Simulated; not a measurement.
# N2Sm4S3, r2SCAN: a self-consistent calculation at fixed positions

Program: an electronic-structure code (development build), plane waves with its own PAW datasets. The cell matches entry 1540305 of the Crystallography Open Database, at 0.985 times its volume per atom.

## Input

Lengths are in Å, energies in eV and positions fractional. Keys for the starting density, mixing and convergence are left out.

```yaml
crystal:
  lattice:
    - [0.0, 3.896251, 0.0]
    - [6.557466, -1.948125, 0.0]
    - [0.16027, 1.948125, -7.763377]
  atoms:
    - { symbol: "N", position: [0.2874, 0.9347, 0.3599] }
    - { symbol: "N", position: [0.7126, 0.0653, 0.6401] }
    - { symbol: Sm, position: [0.2943, 0.73032, 0.14172] }
    - { symbol: Sm, position: [0.7057, 0.26968, 0.85828] }
    - { symbol: S, position: [0.389, 0.5587, 0.7807] }
    - { symbol: S, position: [0.611, 0.4413, 0.2193] }
    - { symbol: S, position: [0.0, 0.0, 0.0] }
    - { symbol: Sm, position: [0.10692, 0.86064, 0.6468] }
    - { symbol: Sm, position: [0.89308, 0.13936, 0.3532] }
kpoints:
  mp_grid: { grid: [5, 3, 3], shift: [0.5, 0.0, 0.0] }
magnetization:
  spin_polarized: false
scf:
  occupations: { method: fermi_dirac }
  lower_state_search: standard
hamiltonian:
  pseudopotentials: { kind: paw }
  xc: r2scan
basis:
  ecutwfc: 500
```

## Result

- Free energy: -36517.8637 eV per cell, -4057.5404 eV per atom (its zero depends on the PAW datasets)
- Energy extrapolated to zero smearing: -36517.5221 eV per cell
- Valence electrons: 92
- k-points at the start of the run: 23
- Spin: not polarised

Electrons near each atom are the smooth valence density's integral over a sphere (radii in Å: N 1.02, Sm 1.40, S 1.32). The spheres may overlap, only waves up to 11 Å⁻¹ are summed, and the values aren't ionic charges.

| Atom | Electrons |
|---|---|
| N 1 | 4.89 |
| N 2 | 4.89 |
| Sm 3 | 13.76 |
| Sm 4 | 13.76 |
| S 5 | 5.41 |
| S 6 | 5.41 |
| S 7 | 5.48 |
| Sm 8 | 13.75 |
| Sm 9 | 13.75 |

Long-wave Fourier components of the smooth valence density, as its integral over the cell times exp(-iG·r), in electrons:

| h k l | d, Å | Re | Im |
|---|---|---|---|
| 0 0 1 | 7.763 | 1.99 | 0.00 |
| 0 1 0 | 6.556 | 18.4 | 0.00 |
| 0 1 1 | 5.061 | -10.4 | 0.00 |
| 0 1 -1 | 4.959 | -17.3 | 0.00 |
| 0 0 2 | 3.882 | -15.1 | 0.00 |
| 1 0 1 | 3.636 | -16.1 | 0.00 |
| 1 -1 0 | 3.636 | -16.1 | 0.00 |
| 1 0 0 | 3.626 | 6.42 | 0.00 |
| 1 -1 1 | 3.626 | 6.42 | 0.00 |
| 0 1 2 | 3.371 | 33.4 | 0.00 |
| 0 1 -2 | 3.310 | -23.9 | 0.00 |
| 0 2 0 | 3.278 | -8.58 | 0.00 |
| 0 2 1 | 3.042 | -17.8 | 0.00 |
| 1 0 2 | 3.037 | -14.6 | 0.00 |

This state isn't known to be the ground state.
